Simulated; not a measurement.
# Se2Pb2Hf2, PBE with spin-orbit coupling: a self-consistent calculation at fixed positions

Program: an electronic-structure code (development build), plane waves with its own PAW datasets. The cell is a known structure type with other elements put in, at an estimated volume. It was generated, and needn't be a real material.

## Input

Lengths are in Å, energies in eV and positions fractional. Keys for the starting density, mixing and convergence are left out.

```yaml
crystal:
  lattice:
    - [3.936833, 0.0, 0.0]
    - [0.0, 3.936833, 0.0]
    - [0.0, 0.0, 8.748517]
  atoms:
    - { symbol: Se, position: [0.0, 0.5, 0.618] }
    - { symbol: Se, position: [0.5, 0.0, 0.382] }
    - { symbol: Pb, position: [0.0, 0.0, 0.0] }
    - { symbol: Pb, position: [0.5, 0.5, 0.0] }
    - { symbol: Hf, position: [0.0, 0.5, 0.267] }
    - { symbol: Hf, position: [0.5, 0.0, 0.733] }
kpoints:
  mp_grid: { grid: [5, 5, 2], shift: [0.0, 0.0, 0.5] }
magnetization:
  noncollinear: true
  spin_orbit: true
scf:
  occupations: { method: fermi_dirac }
hamiltonian:
  pseudopotentials: { kind: paw_fr }
  xc: pbe
basis:
  ecutwfc: 420
```

## Result

- Free energy: -66310.5153 eV per cell, -11051.7525 eV per atom (its zero depends on the PAW datasets)
- Energy extrapolated to zero smearing: -66310.4768 eV per cell
- Valence electrons: 112
- k-points at the start of the run: 6
- Spin: spinor wavefunctions, with every site's spin moment under 0.01 μB

Electrons near each atom are the smooth valence density's integral over a sphere (radii in Å: Se 1.40, Pb 1.40, Hf 1.40). The spheres may overlap, only waves up to 11 Å⁻¹ are summed, and the values aren't ionic charges.

| Atom | Electrons |
|---|---|
| Se 1 | 15.01 |
| Se 2 | 15.01 |
| Pb 3 | 12.48 |
| Pb 4 | 12.48 |
| Hf 5 | 23.76 |
| Hf 6 | 23.76 |

Long-wave Fourier components of the smooth valence density, as its integral over the cell times exp(-iG·r), in electrons:

| h k l | d, Å | Re | Im |
|---|---|---|---|
| 0 0 1 | 8.748 | -1.91 | 0.00 |
| 0 0 2 | 4.374 | -18.3 | 0.00 |
| 0 1 1 | 3.590 | 0.00 | 21.9 |
| 0 1 -1 | 3.590 | 0.00 | -21.9 |
| 1 0 1 | 3.590 | 0.00 | -21.9 |
| 1 0 -1 | 3.590 | 0.00 | 21.9 |
| 0 1 2 | 2.926 | 0.00 | 14.2 |
| 0 1 -2 | 2.926 | 0.00 | -14.2 |
| 1 0 2 | 2.926 | 0.00 | -14.2 |
| 1 0 -2 | 2.926 | 0.00 | 14.2 |
| 0 0 3 | 2.916 | 37.9 | 0.00 |
| 1 1 0 | 2.784 | -39.7 | 0.00 |
| 1 -1 0 | 2.784 | -39.7 | 0.00 |
| 1 1 1 | 2.653 | 31.2 | 0.00 |

This state isn't known to be the ground state.
